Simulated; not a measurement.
# Na2C2Ru, PBE: a self-consistent calculation at fixed positions

Program: an electronic-structure code (development build), plane waves with its own PAW datasets. The cell is a known structure type with other elements put in, at an estimated volume. It was generated, and needn't be a real material.

## Input

Lengths are in Å, energies in eV and positions fractional. Keys for the starting density, mixing and convergence are left out.

```yaml
crystal:
  lattice:
    - [0.0, 3.076567, 0.0]
    - [4.522623, 0.0, 0.0]
    - [2.261311, 1.538284, -4.728779]
  atoms:
    - { symbol: Na, position: [0.32, 0.32, 0.36] }
    - { symbol: Na, position: [0.68, 0.68, 0.64] }
    - { symbol: C, position: [0.36, 0.86, 0.28] }
    - { symbol: C, position: [0.64, 0.14, 0.72] }
    - { symbol: Ru, position: [0.0, 0.0, 0.0] }
kpoints:
  mp_grid: { grid: [6, 5, 4], shift: [0.0, 0.0, 0.0] }
magnetization:
  spin_polarized: false
scf:
  occupations: { method: fermi_dirac }
  lower_state_search: "off"
hamiltonian:
  pseudopotentials: { kind: paw }
  xc: pbe
basis:
  ecutwfc: 420
```

## Result

- Free energy: -9347.6011 eV per cell, -1869.5202 eV per atom (its zero depends on the PAW datasets)
- Energy extrapolated to zero smearing: -9347.5567 eV per cell
- Valence electrons: 42
- k-points at the start of the run: 62
- Spin: not polarised

Electrons near each atom are the smooth valence density's integral over a sphere (radii in Å: Na 1.40, C 1.06, Ru 1.40). The spheres may overlap, only waves up to 11 Å⁻¹ are summed, and the values aren't ionic charges.

| Atom | Electrons |
|---|---|
| Na 1 | 8.71 |
| Na 2 | 8.71 |
| C 3 | 3.69 |
| C 4 | 3.69 |
| Ru 5 | 15.55 |

Long-wave Fourier components of the smooth valence density, as its integral over the cell times exp(-iG·r), in electrons:

| h k l | d, Å | Re | Im |
|---|---|---|---|
| 0 0 1 | 4.729 | 1.67 | 0.00 |
| 0 1 0 | 4.080 | 9.43 | 0.00 |
| 0 1 1 | 4.080 | 9.43 | 0.00 |
| 1 0 0 | 2.926 | 0.93 | 0.00 |
| 1 0 1 | 2.926 | 0.93 | 0.00 |
| 0 1 2 | 2.586 | 16.8 | 0.00 |
| 0 1 -1 | 2.586 | 16.8 | 0.00 |
| 1 1 1 | 2.544 | 16.7 | 0.00 |
| 1 -1 0 | 2.544 | 16.7 | 0.00 |
| 0 0 2 | 2.364 | 2.16 | 0.00 |
| 0 2 1 | 2.261 | 21.4 | 0.00 |
| 1 1 0 | 2.240 | 0.09 | 0.00 |
| 1 1 2 | 2.240 | 0.09 | 0.00 |
| 1 -1 1 | 2.240 | 0.09 | 0.00 |

This state isn't known to be the ground state.
